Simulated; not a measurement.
# Ga2Au2Li4Sm2B4, r2SCAN: a self-consistent calculation at fixed positions

Program: an electronic-structure code (development build), plane waves with its own PAW datasets. The cell is a stack of two films. It was generated, and needn't be a real material.

## Input

Lengths are in Å, energies in eV and positions fractional. Keys for the starting density, mixing and convergence are left out.

```yaml
crystal:
  lattice:
    - [4.977959, -0.045631, -0.128968]
    - [-1.650161, -3.50376, 0.025294]
    - [-0.334771, 0.065748, 12.798239]
  atoms:
    - { symbol: Ga, position: [0.254587, 0.156288, 0.250437] }
    - { symbol: Ga, position: [0.584575, 0.828334, 0.536463] }
    - { symbol: Au, position: [0.91055, 0.480219, 0.178948] }
    - { symbol: Au, position: [0.249864, 0.147991, 0.463514] }
    - { symbol: Li, position: [0.590016, 0.819664, 0.107779] }
    - { symbol: Li, position: [0.911166, 0.485626, 0.392927] }
    - { symbol: Li, position: [0.2444, 0.160405, 0.036072] }
    - { symbol: Li, position: [0.582217, 0.817144, 0.319992] }
    - { symbol: Sm, position: [0.015264, 0.205468, 0.676863] }
    - { symbol: Sm, position: [0.668233, 0.525979, 0.862459] }
    - { symbol: B, position: [0.563154, 0.484416, 0.641141] }
    - { symbol: B, position: [0.23681, 0.814417, 0.831935] }
    - { symbol: B, position: [0.460062, 0.928224, 0.70989] }
    - { symbol: B, position: [0.117383, 0.253867, 0.888648] }
kpoints:
  mp_grid: { grid: [4, 5, 2], shift: [0.0, 0.5, 0.5] }
magnetization:
  spin_polarized: false
scf:
  occupations: { method: fermi_dirac }
  lower_state_search: standard
hamiltonian:
  pseudopotentials: { kind: paw }
  xc: r2scan
basis:
  ecutwfc: 500
```

## Result

- Free energy: -51860.4766 eV per cell, -3704.3198 eV per atom (its zero depends on the PAW datasets)
- Energy extrapolated to zero smearing: -51860.3010 eV per cell
- Valence electrons: 120
- k-points at the start of the run: 20
- Spin: not polarised

Electrons near each atom are the smooth valence density's integral over a sphere (radii in Å: Ga 1.40, Au 1.40, Li 1.40, Sm 1.40, B 1.15). The spheres may overlap, only waves up to 11 Å⁻¹ are summed, and the values aren't ionic charges.

| Atom | Electrons |
|---|---|
| Ga 1 | 12.02 |
| Ga 2 | 12.53 |
| Au 3 | 17.90 |
| Au 4 | 17.95 |
| Li 5 | 2.75 |
| Li 6 | 2.77 |
| Li 7 | 2.84 |
| Li 8 | 2.75 |
| Sm 9 | 13.87 |
| Sm 10 | 13.78 |
| B 11 | 2.84 |
| B 12 | 2.62 |
| B 13 | 2.68 |
| B 14 | 2.58 |

Long-wave Fourier components of the smooth valence density, as its integral over the cell times exp(-iG·r), in electrons:

| h k l | d, Å | Re | Im |
|---|---|---|---|
| 0 0 1 | 12.785 | -16.6 | -2.69 |
| 0 0 2 | 6.392 | -8.93 | -6.41 |
| 1 0 0 | 4.518 | 5.15 | -5.34 |
| 1 0 -1 | 4.331 | 16.9 | 22.3 |
| 0 0 3 | 4.262 | -28.7 | 11.5 |
| 1 0 1 | 4.193 | -3.47 | 6.62 |
| 1 0 -2 | 3.782 | -23.2 | 8.41 |
| 1 0 2 | 3.604 | -10.6 | -16.3 |
| 1 -1 0 | 3.599 | 17.1 | -5.82 |
| 0 1 0 | 3.519 | -0.95 | -17.7 |
| 1 -1 -1 | 3.493 | 4.07 | -19.7 |
| 1 -1 1 | 3.437 | -25.2 | -3.99 |
| 0 1 -1 | 3.401 | -15.9 | 3.58 |
| 0 1 1 | 3.384 | -26.3 | 5.71 |

This state isn't known to be the ground state.
